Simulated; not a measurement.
# Hf8Au4, PBE: a self-consistent calculation at fixed positions

Program: an electronic-structure code (development build), plane waves with its own PAW datasets. The cell is a crystal's, with a point defect. It was generated, and needn't be a real material.

## Input

Lengths are in Å, energies in eV and positions fractional. Keys for the starting density, mixing and convergence are left out.

```yaml
crystal:
  lattice:
    - [-1.667313, 1.451504, 5.874687]
    - [6.414631, 0.055368, -0.086297]
    - [0.055368, 6.453406, -0.164812]
  atoms:
    - { symbol: Hf, position: [0.668902, 0.170699, 0.343223] }
    - { symbol: Hf, position: [0.676444, 0.673092, 0.314297] }
    - { symbol: Hf, position: [0.659473, 0.169956, 0.841555] }
    - { symbol: Hf, position: [0.680642, 0.682961, 0.823071] }
    - { symbol: Hf, position: [0.318351, 0.31544, 0.149927] }
    - { symbol: Hf, position: [0.32191, 0.812235, 0.165934] }
    - { symbol: Hf, position: [0.309005, 0.309164, 0.665277] }
    - { symbol: Au, position: [0.323437, 0.832923, 0.678393] }
    - { symbol: Au, position: [0.005777, 0.002936, 0.997846] }
    - { symbol: Au, position: [0.024007, 0.507156, 0.994832] }
    - { symbol: Hf, position: [0.008127, 0.002825, 0.494224] }
    - { symbol: Au, position: [0.009395, 0.508639, 0.508388] }
kpoints:
  mp_grid: { grid: [3, 3, 3], shift: [0.0, 0.0, 0.5] }
magnetization:
  spin_polarized: false
scf:
  occupations: { method: fermi_dirac }
  lower_state_search: "off"
hamiltonian:
  pseudopotentials: { kind: paw }
  xc: pbe
basis:
  ecutwfc: 420
```

## Result

- Free energy: -178370.1917 eV per cell, -14864.1826 eV per atom (its zero depends on the PAW datasets)
- Energy extrapolated to zero smearing: -178369.9716 eV per cell
- Valence electrons: 284
- k-points at the start of the run: 14
- Spin: not polarised

Electrons near each atom are the smooth valence density's integral over a sphere (radii in Å: Hf 1.40, Au 1.40). The spheres may overlap, only waves up to 11 Å⁻¹ are summed, and the values aren't ionic charges.

| Atom | Electrons |
|---|---|
| Hf 1 | 23.97 |
| Hf 2 | 23.98 |
| Hf 3 | 23.99 |
| Hf 4 | 23.97 |
| Hf 5 | 24.09 |
| Hf 6 | 24.04 |
| Hf 7 | 24.07 |
| Au 8 | 17.91 |
| Au 9 | 18.00 |
| Au 10 | 17.97 |
| Hf 11 | 24.19 |
| Au 12 | 17.94 |

Long-wave Fourier components of the smooth valence density, as its integral over the cell times exp(-iG·r), in electrons:

| h k l | d, Å | Re | Im |
|---|---|---|---|
| 0 0 1 | 6.299 | 0.77 | -3.38 |
| 0 1 0 | 6.147 | 8.04 | -5.02 |
| 1 0 0 | 5.887 | -6.57 | -2.25 |
| 1 -1 0 | 5.030 | 12.8 | -1.12 |
| 1 0 1 | 4.863 | -12.5 | -2.51 |
| 0 1 1 | 4.584 | -0.07 | 3.77 |
| 0 1 -1 | 4.236 | -12.7 | 4.54 |
| 1 -1 1 | 4.188 | -5.39 | 5.79 |
| 1 0 -1 | 3.897 | -7.65 | -7.97 |
| 1 1 0 | 3.750 | -5.24 | 7.14 |
| 1 -1 -1 | 3.716 | -8.68 | -1.12 |
| 1 1 1 | 3.525 | -8.71 | -8.53 |
| 0 0 2 | 3.150 | -13.6 | 3.19 |
| 1 -2 0 | 3.114 | -2.94 | -4.07 |

This state isn't known to be the ground state.
